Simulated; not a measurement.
# SmAl2Si2, a composed functional: a self-consistent calculation at fixed positions

Program: an electronic-structure code (development build), plane waves with its own PAW datasets. The cell is a crystal's, with a point defect. It was generated, and needn't be a real material.

## Input

Lengths are in Å, energies in eV and positions fractional. Keys for the starting density, mixing and convergence are left out.

```yaml
crystal:
  lattice:
    - [4.083516, -0.004079, 0.002391]
    - [-2.045291, 3.532358, 0.003102]
    - [0.003826, 0.00794, 6.526892]
  atoms:
    - { symbol: Sm, position: [0.06008, 0.043947, 0.98521] }
    - { symbol: Al, position: [0.282236, 0.618064, 0.610975] }
    - { symbol: Si, position: [0.652881, 0.34719, 0.330492] }
    - { symbol: Si, position: [0.349424, 0.621981, 0.245251] }
    - { symbol: Al, position: [0.616101, 0.329731, 0.70331] }
kpoints:
  mp_grid: { grid: [5, 5, 3], shift: [0.5, 0.5, 0.0] }
magnetization:
  spin_polarized: false
scf:
  occupations: { method: fermi_dirac }
  lower_state_search: "off"
hamiltonian:
  pseudopotentials: { kind: paw }
  xc:
    exchange: { pbe: { weight: 1.0, kappa: 1.066, mu: 0.1908 } }
    correlation: lyp
basis:
  ecutwfc: 420
```

## Result

- Free energy: -10539.2145 eV per cell, -2107.8429 eV per atom (its zero depends on the PAW datasets)
- Energy extrapolated to zero smearing: -10538.9086 eV per cell
- Valence electrons: 30
- k-points at the start of the run: 38
- Spin: not polarised

Electrons near each atom are the smooth valence density's integral over a sphere (radii in Å: Sm 1.40, Al 1.40, Si 1.40). The spheres may overlap, only waves up to 11 Å⁻¹ are summed, and the values aren't ionic charges.

| Atom | Electrons |
|---|---|
| Sm 1 | 13.87 |
| Al 2 | 2.42 |
| Si 3 | 3.61 |
| Si 4 | 3.82 |
| Al 5 | 2.60 |

Long-wave Fourier components of the smooth valence density, as the integral over the cell of the density times exp(-iG·r), in electrons:

| h k l | d, Å | Re | Im |
|---|---|---|---|
| 0 0 1 | 6.527 | 9.96 | -1.00 |
| 1 -1 0 | 3.538 | 8.56 | -1.03 |
| 1 0 0 | 3.532 | 6.46 | -4.05 |
| 0 1 0 | 3.530 | 6.30 | -3.19 |
| 0 0 2 | 3.263 | 6.53 | 1.61 |
| 1 -1 -1 | 3.111 | 8.71 | -1.48 |
| 1 -1 1 | 3.110 | 9.95 | 0.47 |
| 1 0 1 | 3.109 | 8.99 | -1.93 |
| 0 1 1 | 3.108 | 9.84 | -0.35 |
| 1 0 -1 | 3.103 | 8.66 | -5.06 |
| 0 1 -1 | 3.102 | 8.79 | -3.80 |
| 1 0 2 | 2.400 | 6.67 | -1.25 |
| 0 1 2 | 2.399 | 7.46 | -0.69 |
| 1 -1 -2 | 2.399 | 6.12 | -1.97 |

This state isn't known to be the ground state. Spin polarisation was switched off, and a magnetic state may lie much lower.
